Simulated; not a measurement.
# Sr2GaTaO5, a composed functional: a self-consistent calculation at fixed positions

Program: an electronic-structure code (development build), plane waves with its own PAW datasets. The cell is a crystal's, with a point defect. It was generated, and needn't be a real material.

## Input

Lengths are in Å, energies in eV and positions fractional. Keys for the starting density, mixing and convergence are left out.

```yaml
crystal:
  lattice:
    - [-0.0009, 5.508983, 0.030194]
    - [5.50912, -0.0009, 0.002786]
    - [2.752138, 2.732663, -3.902589]
  atoms:
    - { symbol: Sr, position: [0.735128, 0.245131, 0.517793] }
    - { symbol: Sr, position: [0.260216, 0.769792, 0.461352] }
    - { symbol: Ga, position: [0.988309, 0.003594, 0.014571] }
    - { symbol: Ta, position: [0.514785, 0.490577, 0.973478] }
    - { symbol: O, position: [0.243753, 0.240379, 0.506741] }
    - { symbol: O, position: [0.227305, 0.265066, 0.011381] }
    - { symbol: O, position: [0.27163, 0.761357, 0.031673] }
    - { symbol: O, position: [0.766209, 0.751355, 0.988261] }
    - { symbol: O, position: [0.729691, 0.217521, 0.001714] }
kpoints:
  mp_grid: { grid: [4, 4, 5], shift: [0.0, 0.0, 0.0] }
magnetization:
  spin_polarized: false
scf:
  occupations: { method: fermi_dirac }
  lower_state_search: "off"
hamiltonian:
  pseudopotentials: { kind: paw }
  xc:
    exchange: { pbe: { weight: 1.0, kappa: 0.755, mu: 0.2163 } }
    correlation: pbe
total_charge: 1
basis:
  ecutwfc: 420
```

## Result

- Free energy: -23645.0988 eV per cell, -2627.2332 eV per atom (its zero depends on the PAW datasets)
- Energy extrapolated to zero smearing: -23645.0612 eV per cell
- Valence electrons: 75
- k-points at the start of the run: 42
- Spin: not polarised

Electrons near each atom are the smooth valence density's integral over a sphere (radii in Å: Sr 1.40, Ga 1.40, Ta 1.40, O 0.95). The spheres may overlap, only waves up to 11 Å⁻¹ are summed, and the values aren't ionic charges.

| Atom | Electrons |
|---|---|
| Sr 1 | 8.04 |
| Sr 2 | 8.09 |
| Ga 3 | 12.86 |
| Ta 4 | 11.75 |
| O 5 | 5.67 |
| O 6 | 5.78 |
| O 7 | 5.69 |
| O 8 | 5.68 |
| O 9 | 5.80 |

Long-wave Fourier components of the smooth valence density, as its integral over the cell times exp(-iG·r), in electrons:

| h k l | d, Å | Re | Im |
|---|---|---|---|
| 1 0 0 | 4.530 | 0.60 | -3.81 |
| 0 1 0 | 4.509 | 3.97 | -5.99 |
| 0 1 1 | 4.505 | 4.20 | 2.29 |
| 1 0 1 | 4.484 | -1.58 | 4.73 |
| 0 0 1 | 3.919 | 21.5 | -1.24 |
| 1 -1 0 | 3.896 | 11.1 | 0.29 |
| 1 1 1 | 3.895 | 10.6 | 0.47 |
| 1 1 0 | 2.774 | 18.2 | 0.40 |
| 1 -1 -1 | 2.773 | 17.7 | -0.02 |
| 0 2 1 | 2.755 | 10.4 | 1.21 |
| 2 0 1 | 2.754 | 10.7 | 1.85 |
| 1 -1 1 | 2.753 | 18.3 | 3.46 |
| 1 1 2 | 2.751 | 16.9 | 0.39 |
| 1 0 -1 | 2.371 | 5.66 | 6.16 |

This state isn't known to be the ground state.
